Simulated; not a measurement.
# Sc3CoC4, PBE +U: a self-consistent calculation at fixed positions

Program: an electronic-structure code (development build), plane waves with its own PAW datasets. The cell is a slab in vacuum. It was generated, and needn't be a real material.

## Input

Lengths are in Å, energies in eV and positions fractional. Keys for the starting density, mixing and convergence are left out.

```yaml
crystal:
  lattice:
    - [3.407541, 0.0, 0.0]
    - [1.646361, 6.505215, 0.0]
    - [0.0, 0.0, 13.713075]
  atoms:
    - { symbol: Sc, position: [0.460808, 0.024892, 0.043099] }
    - { symbol: Sc, position: [0.545284, 0.838303, 0.263952] }
    - { symbol: Sc, position: [0.278532, 0.47258, 0.140519] }
    - { symbol: Co, position: [0.849121, 0.182949, 0.199752], spin: 3.0 }
    - { symbol: C, position: [0.839034, 0.279915, 0.068652] }
    - { symbol: C, position: [0.729335, 0.467804, 0.258852] }
    - { symbol: C, position: [0.05692, 0.792255, 0.035486] }
    - { symbol: C, position: [0.020095, 0.869674, 0.147844] }
kpoints:
  mp_grid: { grid: [5, 3, 1], shift: [0.5, 0.0, 0.0] }
magnetization:
  spin_polarized: true
scf:
  occupations: { method: cold, width: 0.2004 }
  lower_state_search: "off"
hamiltonian:
  pseudopotentials: { kind: paw }
  xc: pbe
  hubbard:
    projectors: all-electron-ortho-atomic
    sites: [{ species: Co, l: d, u_eff: 1.53 }]
basis:
  ecutwfc: 420
```

## Result

- Free energy: -12530.6280 eV per cell, -1566.3285 eV per atom (its zero depends on the PAW datasets)
- Energy extrapolated to zero smearing: -12530.6223 eV per cell
- Valence electrons: 66
- k-points at the start of the run: 8
- Spin: collinear
- Total spin moment of the cell: about 1.4 μB

Electrons near each atom are the smooth valence density's integral over a sphere (radii in Å: Sc 1.40, Co 1.39, C 1.06). The spheres may overlap, only waves up to 11 Å⁻¹ are summed, and the values aren't ionic charges. The spin moments are the program's own, from other spheres that don't overlap.

| Atom | Electrons | Spin moment, μB |
|---|---|---|
| Sc 1 | 9.71 | -0.02 |
| Sc 2 | 9.53 | -0.03 |
| Sc 3 | 9.77 | 0.03 |
| Co 4 | 16.98 | 1.24 |
| C 5 | 3.63 | 0.13 |
| C 6 | 3.45 | -0.07 |
| C 7 | 3.62 | -0.03 |
| C 8 | 3.81 | 0.00 |

Eigenvalues of the Hubbard occupation matrices (spin up; spin down):

- Co 4 3d: 0.77 0.90 0.92 0.95 0.97; 0.34 0.45 0.68 0.84 0.88

Long-wave Fourier components of the smooth valence density, as its integral over the cell times exp(-iG·r), in electrons:

| h k l | d, Å | Re | Im |
|---|---|---|---|
| 0 0 1 | 13.713 | 30.8 | -47.1 |
| 0 0 2 | 6.856 | -14.9 | -29.7 |
| 0 1 0 | 6.505 | 10.3 | -7.77 |
| 0 1 1 | 5.877 | -0.36 | -10.2 |
| 0 1 -1 | 5.877 | 13.3 | -0.95 |
| 0 1 2 | 4.719 | -7.67 | 2.03 |
| 0 1 -2 | 4.719 | 12.4 | 5.45 |
| 0 0 3 | 4.571 | -10.5 | 3.68 |
| 0 1 3 | 3.740 | 5.57 | 13.1 |
| 0 1 -3 | 3.740 | 6.11 | 9.74 |
| 0 0 4 | 3.428 | 9.32 | 3.00 |
| 1 0 0 | 3.303 | -0.51 | 7.80 |
| 1 1 0 | 3.289 | 7.47 | -1.35 |
| 0 2 0 | 3.253 | -1.38 | 2.22 |

This state isn't known to be the ground state.
